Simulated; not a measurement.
# Pt2In4, HSE06: a self-consistent calculation at fixed positions

Program: an electronic-structure code (development build), plane waves with its own PAW datasets. The cell is a known structure type with other elements put in, at an estimated volume. It was generated, and needn't be a real material.

## Input

Lengths are in Å, energies in eV and positions fractional. Keys for the starting density, mixing and convergence are left out.

```yaml
crystal:
  lattice:
    - [6.816936, 0.0, 0.0]
    - [0.0, 6.35712, 0.0]
    - [0.0, 0.0, 3.205511]
  atoms:
    - { symbol: Pt, position: [0.0, 0.0, 0.0] }
    - { symbol: Pt, position: [0.5, 0.5, 0.5] }
    - { symbol: In, position: [0.625, 0.17, 0.0] }
    - { symbol: In, position: [0.375, 0.83, 0.0] }
    - { symbol: In, position: [0.125, 0.33, 0.5] }
    - { symbol: In, position: [0.875, 0.67, 0.5] }
kpoints:
  mp_grid: { grid: [2, 2, 4], shift: [0, 0, 0] }
magnetization:
  spin_polarized: false
scf:
  occupations: { method: fermi_dirac }
hamiltonian:
  pseudopotentials: { kind: paw }
  xc: hse06
basis:
  ecutwfc: 420
```

## Result

The hybrid ran on the mesh above. Its free energy and density were then corrected to a 3×3×6 mesh, by adding the change that a PBE run showed between the two meshes.

- Free energy: -47458.8833 eV per cell, -7909.8139 eV per atom (its zero depends on the PAW datasets)
- Valence electrons: 88
- k-points at the start of the run: 12
- Spin: not polarised

Electrons near each atom are the smooth valence density's integral over a sphere (radii in Å: Pt 1.40, In 1.40). The spheres may overlap, only waves up to 11 Å⁻¹ are summed, and the values aren't ionic charges.

| Atom | Electrons |
|---|---|
| Pt 1 | 17.00 |
| Pt 2 | 17.00 |
| In 3 | 11.48 |
| In 4 | 11.48 |
| In 5 | 11.48 |
| In 6 | 11.48 |

Long-wave Fourier components of the smooth valence density, as its integral over the cell times exp(-iG·r), in electrons:

| h k l | d, Å | Re | Im |
|---|---|---|---|
| 1 1 0 | 4.649 | 15.3 | 0.00 |
| 1 -1 0 | 4.649 | 15.3 | 0.00 |
| 2 0 0 | 3.409 | 24.3 | 0.00 |
| 0 2 0 | 3.179 | 6.09 | 0.00 |
| 2 1 0 | 3.004 | -26.4 | 0.00 |
| 2 -1 0 | 3.004 | 26.4 | 0.00 |
| 1 0 1 | 2.901 | 0.40 | 0.00 |
| 1 0 -1 | 2.901 | 0.40 | 0.00 |
| 1 2 0 | 2.881 | 17.4 | 0.00 |
| 1 -2 0 | 2.881 | -17.4 | 0.00 |
| 0 1 1 | 2.862 | 34.8 | 0.00 |
| 0 1 -1 | 2.862 | 34.8 | 0.00 |
| 1 1 1 | 2.639 | 16.5 | 0.00 |
| 1 1 -1 | 2.639 | 16.5 | 0.00 |

This state isn't known to be the ground state.
